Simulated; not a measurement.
# Ni2O4H4, a composed functional: a self-consistent calculation at fixed positions

Program: an electronic-structure code (development build), plane waves with its own PAW datasets. The cell is strained, with displaced atoms. It was generated, and needn't be a real material.

## Input

Lengths are in Å, energies in eV and positions fractional. Keys for the starting density, mixing and convergence are left out.

```yaml
crystal:
  lattice:
    - [4.66619, 2.676015, -0.052641]
    - [-1.553611, 2.672923, -0.025985]
    - [3.090268, -0.053989, 4.565191]
  atoms:
    - { symbol: Ni, position: [0.014208, 0.980926, 0.989371] }
    - { symbol: Ni, position: [0.510478, 0.501402, 0.986843] }
    - { symbol: O, position: [0.059941, 0.617936, 0.222466] }
    - { symbol: O, position: [0.562587, 0.106505, 0.204617] }
    - { symbol: O, position: [0.434152, 0.883184, 0.786114] }
    - { symbol: O, position: [0.945888, 0.374087, 0.791178] }
    - { symbol: H, position: [0.444917, 0.253919, 0.462724] }
    - { symbol: H, position: [0.952488, 0.702751, 0.434493] }
    - { symbol: H, position: [0.05541, 0.305468, 0.550771] }
    - { symbol: H, position: [0.577562, 0.761411, 0.547537] }
kpoints:
  mp_grid: { grid: [4, 6, 4], shift: [0.5, 0.0, 0.5] }
magnetization:
  spin_polarized: false
scf:
  occupations: { method: fermi_dirac }
  lower_state_search: "off"
hamiltonian:
  pseudopotentials: { kind: paw }
  xc: { exchange: r2scan, correlation: pbesol }
basis:
  ecutwfc: 500
```

## Result

- Free energy: -14039.7542 eV per cell, -1403.9754 eV per atom (its zero depends on the PAW datasets)
- Energy extrapolated to zero smearing: -14039.6272 eV per cell
- Valence electrons: 64
- k-points at the start of the run: 48
- Spin: not polarised

Electrons near each atom are the smooth valence density's integral over a sphere (radii in Å: Ni 1.38, O 0.95, H 0.66). The spheres may overlap, only waves up to 11 Å⁻¹ are summed, and the values aren't ionic charges.

| Atom | Electrons |
|---|---|
| Ni 1 | 17.93 |
| Ni 2 | 17.87 |
| O 3 | 5.89 |
| O 4 | 5.72 |
| O 5 | 5.80 |
| O 6 | 5.78 |
| H 7 | 0.68 |
| H 8 | 1.05 |
| H 9 | 0.76 |
| H 10 | 0.78 |

Long-wave Fourier components of the smooth valence density, as its integral over the cell times exp(-iG·r), in electrons:

| h k l | d, Å | Re | Im |
|---|---|---|---|
| 1 0 0 | 4.678 | 0.21 | -0.61 |
| 1 0 1 | 4.598 | 0.05 | -0.59 |
| 0 0 1 | 4.577 | 33.5 | 2.25 |
| 0 1 -1 | 2.944 | 0.08 | 1.44 |
| 0 1 0 | 2.914 | -0.03 | 1.81 |
| 2 0 1 | 2.689 | 16.4 | -1.90 |
| 1 -1 1 | 2.687 | 15.5 | -1.07 |
| 1 0 -1 | 2.677 | -0.58 | 0.20 |
| 1 1 0 | 2.673 | 17.4 | -0.65 |
| 1 0 2 | 2.632 | -0.07 | 0.80 |
| 2 0 0 | 2.339 | 35.0 | -3.86 |
| 1 1 -1 | 2.333 | 9.57 | -2.77 |
| 1 -1 2 | 2.322 | 34.4 | -0.06 |
| 1 -1 0 | 2.312 | 9.98 | -2.71 |

This state isn't known to be the ground state.
